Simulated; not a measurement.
# SbP2O8CsF, r2SCAN: a self-consistent calculation at fixed positions

Program: an electronic-structure code (development build), plane waves with its own PAW datasets. The cell is a crystal's, with a point defect. It was generated, and needn't be a real material.

## Input

Lengths are in Å, energies in eV and positions fractional. Keys for the starting density, mixing and convergence are left out.

```yaml
crystal:
  lattice:
    - [4.818417, 0.000455, 0.011633]
    - [-2.408814, 4.305879, 0.073985]
    - [0.022245, 0.176211, 9.350293]
  atoms:
    - { symbol: Sb, position: [0.003585, 0.99906, 0.498927] }
    - { symbol: P, position: [0.329545, 0.666858, 0.690125] }
    - { symbol: P, position: [0.665842, 0.329431, 0.309928] }
    - { symbol: O, position: [0.332859, 0.671604, 0.848447] }
    - { symbol: O, position: [0.675931, 0.341979, 0.153356] }
    - { symbol: O, position: [0.363465, 0.068868, 0.372958] }
    - { symbol: O, position: [0.950647, 0.294183, 0.372767] }
    - { symbol: O, position: [0.702125, 0.665159, 0.374879] }
    - { symbol: O, position: [0.643323, 0.946094, 0.628355] }
    - { symbol: O, position: [0.061199, 0.714368, 0.624875] }
    - { symbol: O, position: [0.293203, 0.355498, 0.622441] }
    - { symbol: Cs, position: [0.998231, 0.998121, 0.000297] }
    - { symbol: F, position: [0.662544, 0.330848, 0.708197] }
kpoints:
  mp_grid: { grid: [4, 4, 2], shift: [0.0, 0.0, 0.0] }
magnetization:
  spin_polarized: false
scf:
  occupations: { method: fermi_dirac }
  lower_state_search: "off"
hamiltonian:
  pseudopotentials: { kind: paw }
  xc: r2scan
total_charge: 1
basis:
  ecutwfc: 500
```

## Result

- Free energy: -19064.8134 eV per cell, -1466.5241 eV per atom (its zero depends on the PAW datasets)
- Energy extrapolated to zero smearing: -19064.6528 eV per cell
- Valence electrons: 88
- k-points at the start of the run: 20
- Spin: not polarised

Electrons near each atom are the smooth valence density's integral over a sphere (radii in Å: Sb 1.40, P 1.39, O 0.95, Cs 1.40, F 0.96). The spheres may overlap, only waves up to 11 Å⁻¹ are summed, and the values aren't ionic charges.

| Atom | Electrons |
|---|---|
| Sb 1 | 13.70 |
| P 2 | 9.43 |
| P 3 | 9.32 |
| O 4 | 5.84 |
| O 5 | 5.86 |
| O 6 | 6.00 |
| O 7 | 5.91 |
| O 8 | 5.77 |
| O 9 | 5.88 |
| O 10 | 5.94 |
| O 11 | 5.81 |
| Cs 12 | 6.65 |
| F 13 | 6.47 |

Long-wave Fourier components of the smooth valence density, as its integral over the cell times exp(-iG·r), in electrons:

| h k l | d, Å | Re | Im |
|---|---|---|---|
| 0 0 1 | 9.345 | -28.6 | 6.29 |
| 0 0 2 | 4.673 | 3.12 | -2.76 |
| 0 1 0 | 4.304 | 6.09 | -5.05 |
| 1 0 0 | 4.205 | 5.11 | 4.91 |
| 1 -1 0 | 4.204 | 5.36 | -4.98 |
| 0 1 1 | 3.966 | -17.7 | -1.11 |
| 1 0 1 | 3.867 | 2.76 | -3.87 |
| 0 1 -1 | 3.855 | 1.85 | 4.08 |
| 1 -1 -1 | 3.855 | 1.05 | 4.62 |
| 1 -1 1 | 3.814 | -16.5 | -2.33 |
| 1 0 -1 | 3.803 | -16.6 | 2.41 |
| 0 1 2 | 3.226 | 14.1 | 6.19 |
| 1 0 2 | 3.161 | 20.7 | -3.49 |
| 1 -1 -2 | 3.147 | 21.7 | 2.00 |

This state isn't known to be the ground state.
